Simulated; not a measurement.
# HgCu2I4, r2SCAN with spin-orbit coupling: a self-consistent calculation at fixed positions

Program: an electronic-structure code (development build), plane waves with its own PAW datasets. The cell is strained, with displaced atoms. It was generated, and needn't be a real material.

## Input

Lengths are in Å, energies in eV and positions fractional. Keys for the starting density, mixing and convergence are left out.

```yaml
crystal:
  lattice:
    - [6.142183, 0.084687, -0.077332]
    - [0.084687, 6.038604, 0.174795]
    - [-0.078032, 0.176377, 6.107268]
  atoms:
    - { symbol: Hg, position: [0.006888, 9.8e-05, 0.025865] }
    - { symbol: Cu, position: [0.997849, 0.549581, 0.455499] }
    - { symbol: Cu, position: [0.485235, 0.00787, 0.470197] }
    - { symbol: I, position: [0.303494, 0.236876, 0.282331] }
    - { symbol: I, position: [0.240484, 0.727966, 0.779734] }
    - { symbol: I, position: [0.73633, 0.787948, 0.324953] }
    - { symbol: I, position: [0.805475, 0.264917, 0.817758] }
kpoints:
  mp_grid: { grid: [3, 3, 3], shift: [0.5, 0.0, 0.0] }
magnetization:
  noncollinear: true
  spin_orbit: true
scf:
  occupations: { method: fermi_dirac, width: 0.0189 }
hamiltonian:
  pseudopotentials: { kind: paw_fr }
  xc: r2scan
basis:
  ecutwfc: 500
```

## Result

- Free energy: -57123.8317 eV per cell, -8160.5474 eV per atom (its zero depends on the PAW datasets)
- Energy extrapolated to zero smearing: -57123.8317 eV per cell
- Valence electrons: 126
- k-points at the start of the run: 14
- Spin: spinor wavefunctions, with every site's spin moment under 0.01 μB

Electrons near each atom are the smooth valence density's integral over a sphere (radii in Å: Hg 1.40, Cu 1.40, I 1.40). The spheres may overlap, only waves up to 11 Å⁻¹ are summed, and the values aren't ionic charges.

| Atom | Electrons |
|---|---|
| Hg 1 | 18.90 |
| Cu 2 | 18.55 |
| Cu 3 | 19.25 |
| I 4 | 15.48 |
| I 5 | 15.14 |
| I 6 | 15.40 |
| I 7 | 15.32 |

Long-wave Fourier components of the smooth valence density, as the integral over the cell of the density times exp(-iG·r), in electrons:

| h k l | d, Å | Re | Im |
|---|---|---|---|
| 1 0 0 | 6.139 | 17.4 | -2.24 |
| 0 0 1 | 6.098 | -17.7 | -10.6 |
| 0 1 0 | 6.029 | 19.6 | 4.02 |
| 0 1 1 | 4.418 | 10.8 | -18.1 |
| 1 0 -1 | 4.385 | 18.2 | -6.15 |
| 1 1 0 | 4.365 | -17.5 | 5.67 |
| 1 0 1 | 4.270 | 19.6 | 5.83 |
| 1 -1 0 | 4.241 | -17.7 | -5.18 |
| 0 1 -1 | 4.168 | 12.6 | -2.26 |
| 1 1 1 | 3.589 | 65.3 | 39.3 |
| 1 -1 -1 | 3.583 | 36.3 | 44.1 |
| 1 1 -1 | 3.511 | 49.4 | -53.3 |
| 1 -1 1 | 3.389 | 22.3 | -28.4 |
| 2 0 0 | 3.069 | 5.53 | 12.2 |

This state isn't known to be the ground state.
